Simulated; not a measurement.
# S7Pt4Rb8, PBE: a self-consistent calculation at fixed positions

Program: an electronic-structure code (development build), plane waves with its own PAW datasets. The cell is a crystal's, with a point defect. It was generated, and needn't be a real material.

## Input

Lengths are in Å, energies in eV and positions fractional. Keys for the starting density, mixing and convergence are left out.

```yaml
crystal:
  lattice:
    - [-0.005422, 0.116435, 7.294967]
    - [5.039582, -10.937021, 1.644214]
    - [4.848893, 3.598897, 1.878683]
  atoms:
    - { symbol: S, position: [0.252208, 0.898808, 0.108806] }
    - { symbol: S, position: [0.748354, 0.397983, 0.601641] }
    - { symbol: S, position: [0.75125, 0.895628, 0.103248] }
    - { symbol: S, position: [0.251864, 0.101672, 0.899665] }
    - { symbol: S, position: [0.244353, 0.607096, 0.399952] }
    - { symbol: S, position: [0.750057, 0.104999, 0.898615] }
    - { symbol: S, position: [0.746083, 0.603385, 0.402573] }
    - { symbol: Pt, position: [0.998586, 0.999177, 0.000258] }
    - { symbol: Pt, position: [0.997412, 0.502561, 0.498973] }
    - { symbol: Pt, position: [0.499993, 0.001507, 0.00063] }
    - { symbol: Pt, position: [0.499552, 0.498528, 0.504518] }
    - { symbol: Rb, position: [0.409161, 0.343241, 0.023074] }
    - { symbol: Rb, position: [0.409418, 0.839982, 0.527265] }
    - { symbol: Rb, position: [0.909456, 0.340729, 0.02714] }
    - { symbol: Rb, position: [0.908777, 0.840985, 0.520308] }
    - { symbol: Rb, position: [0.094557, 0.158085, 0.465102] }
    - { symbol: Rb, position: [0.095279, 0.657789, 0.970495] }
    - { symbol: Rb, position: [0.591171, 0.154939, 0.474036] }
    - { symbol: Rb, position: [0.591151, 0.655445, 0.974299] }
kpoints:
  mp_grid: { grid: [3, 2, 3], shift: [0.5, 0.5, 0.0] }
magnetization:
  spin_polarized: false
scf:
  occupations: { method: fermi_dirac }
  lower_state_search: "off"
hamiltonian:
  pseudopotentials: { kind: paw }
  xc: pbe
basis:
  ecutwfc: 420
```

## Result

- Free energy: -82560.3917 eV per cell, -4345.2838 eV per atom (its zero depends on the PAW datasets)
- Energy extrapolated to zero smearing: -82560.3845 eV per cell
- Valence electrons: 186
- k-points at the start of the run: 9
- Spin: not polarised

Electrons near each atom are the smooth valence density's integral over a sphere (radii in Å: S 1.32, Pt 1.40, Rb 1.40). The spheres may overlap, only waves up to 11 Å⁻¹ are summed, and the values aren't ionic charges.

| Atom | Electrons |
|---|---|
| S 1 | 5.46 |
| S 2 | 5.49 |
| S 3 | 5.46 |
| S 4 | 5.48 |
| S 5 | 5.43 |
| S 6 | 5.46 |
| S 7 | 5.46 |
| Pt 8 | 17.16 |
| Pt 9 | 17.08 |
| Pt 10 | 17.19 |
| Pt 11 | 17.01 |
| Rb 12 | 7.47 |
| Rb 13 | 7.48 |
| Rb 14 | 7.47 |
| Rb 15 | 7.48 |
| Rb 16 | 7.48 |
| Rb 17 | 7.48 |
| Rb 18 | 7.48 |
| Rb 19 | 7.48 |

Long-wave Fourier components of the smooth valence density, as its integral over the cell times exp(-iG·r), in electrons:

| h k l | d, Å | Re | Im |
|---|---|---|---|
| 0 1 0 | 11.817 | 4.44 | 3.75 |
| 1 0 0 | 6.836 | -0.30 | 5.31 |
| 1 1 0 | 6.435 | 3.28 | -3.61 |
| 0 2 0 | 5.908 | 49.5 | -5.48 |
| 0 0 1 | 5.898 | 3.58 | -3.13 |
| 0 1 -1 | 5.762 | 49.4 | -4.14 |
| 1 -1 0 | 5.507 | -3.02 | -4.51 |
| 1 0 1 | 5.443 | -3.07 | -5.07 |
| 1 -1 1 | 5.029 | 4.62 | 2.01 |
| 1 2 0 | 4.925 | -4.94 | 1.46 |
| 0 1 1 | 4.897 | 55.6 | -1.99 |
| 1 1 1 | 4.862 | -0.10 | 5.12 |
| 0 2 -1 | 4.672 | -1.54 | 3.56 |
| 1 -2 0 | 4.122 | 3.57 | 1.50 |

This state isn't known to be the ground state.
